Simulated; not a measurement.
# Ga2Se4Tl2, r2SCAN: a self-consistent calculation at fixed positions

Program: an electronic-structure code (development build), plane waves with its own PAW datasets. The cell is a slab in vacuum. It was generated, and needn't be a real material.

## Input

Lengths are in Å, energies in eV and positions fractional. Keys for the starting density, mixing and convergence are left out.

```yaml
crystal:
  lattice:
    - [6.636565, 0.0, 0.0]
    - [-1.701895, 6.372856, 0.0]
    - [0.0, 0.0, 20.37069624]
  atoms:
    - { symbol: Ga, position: [0.584602, 0.332797, 0.43899649] }
    - { symbol: Ga, position: [0.775027, 0.21082, 0.57174951] }
    - { symbol: Se, position: [0.533189, 0.745235, 0.41726605] }
    - { symbol: Se, position: [0.429358, 0.186404, 0.55131813] }
    - { symbol: Se, position: [0.812321, 0.829532, 0.58273395] }
    - { symbol: Se, position: [0.019744, 0.401096, 0.44492793] }
    - { symbol: Tl, position: [0.312757, 0.708064, 0.57448009] }
    - { symbol: Tl, position: [0.054492, 0.969203, 0.43731077] }
kpoints:
  mp_grid: { grid: [3, 3, 1], shift: [0.0, 0.5, 0.0] }
magnetization:
  spin_polarized: false
scf:
  occupations: { method: fermi_dirac }
  lower_state_search: "off"
hamiltonian:
  pseudopotentials: { kind: paw }
  xc: r2scan
efield:
  axis: 3
  dipole_correction: true
basis:
  ecutwfc: 500
```

## Result

- Free energy: -52409.5098 eV per cell, -6551.1887 eV per atom (its zero depends on the PAW datasets)
- Energy extrapolated to zero smearing: -52409.4057 eV per cell
- Valence electrons: 116
- k-points at the start of the run: 5
- Spin: not polarised

Electrons near each atom are the smooth valence density's integral over a sphere (radii in Å: Ga 1.40, Se 1.40, Tl 1.40). The spheres may overlap, only waves up to 11 Å⁻¹ are summed, and the values aren't ionic charges.

| Atom | Electrons |
|---|---|
| Ga 1 | 11.57 |
| Ga 2 | 11.79 |
| Se 3 | 14.69 |
| Se 4 | 15.04 |
| Se 5 | 14.81 |
| Se 6 | 14.77 |
| Tl 7 | 11.15 |
| Tl 8 | 11.14 |

Long-wave Fourier components of the smooth valence density, as the integral over the cell of the density times exp(-iG·r), in electrons:

| h k l | d, Å | Re | Im |
|---|---|---|---|
| 0 0 1 | 20.371 | -104 | 1.27 |
| 0 0 2 | 10.185 | 72.2 | -1.71 |
| 0 0 3 | 6.790 | -29.7 | 0.90 |
| 1 0 0 | 6.412 | -9.45 | 12.1 |
| 0 1 0 | 6.373 | 5.33 | -2.97 |
| 1 0 1 | 6.116 | 4.76 | -10.6 |
| 1 0 -1 | 6.116 | 11.7 | -9.63 |
| 0 1 1 | 6.082 | -4.94 | 12.5 |
| 0 1 -1 | 6.082 | -3.88 | -2.60 |
| 1 0 2 | 5.426 | 0.70 | 6.81 |
| 1 0 -2 | 5.426 | -10.7 | 2.73 |
| 0 1 2 | 5.402 | 2.82 | -23.2 |
| 0 1 -2 | 5.402 | 1.21 | 3.79 |
| 1 -1 0 | 5.247 | -2.03 | 4.99 |

This state isn't known to be the ground state.
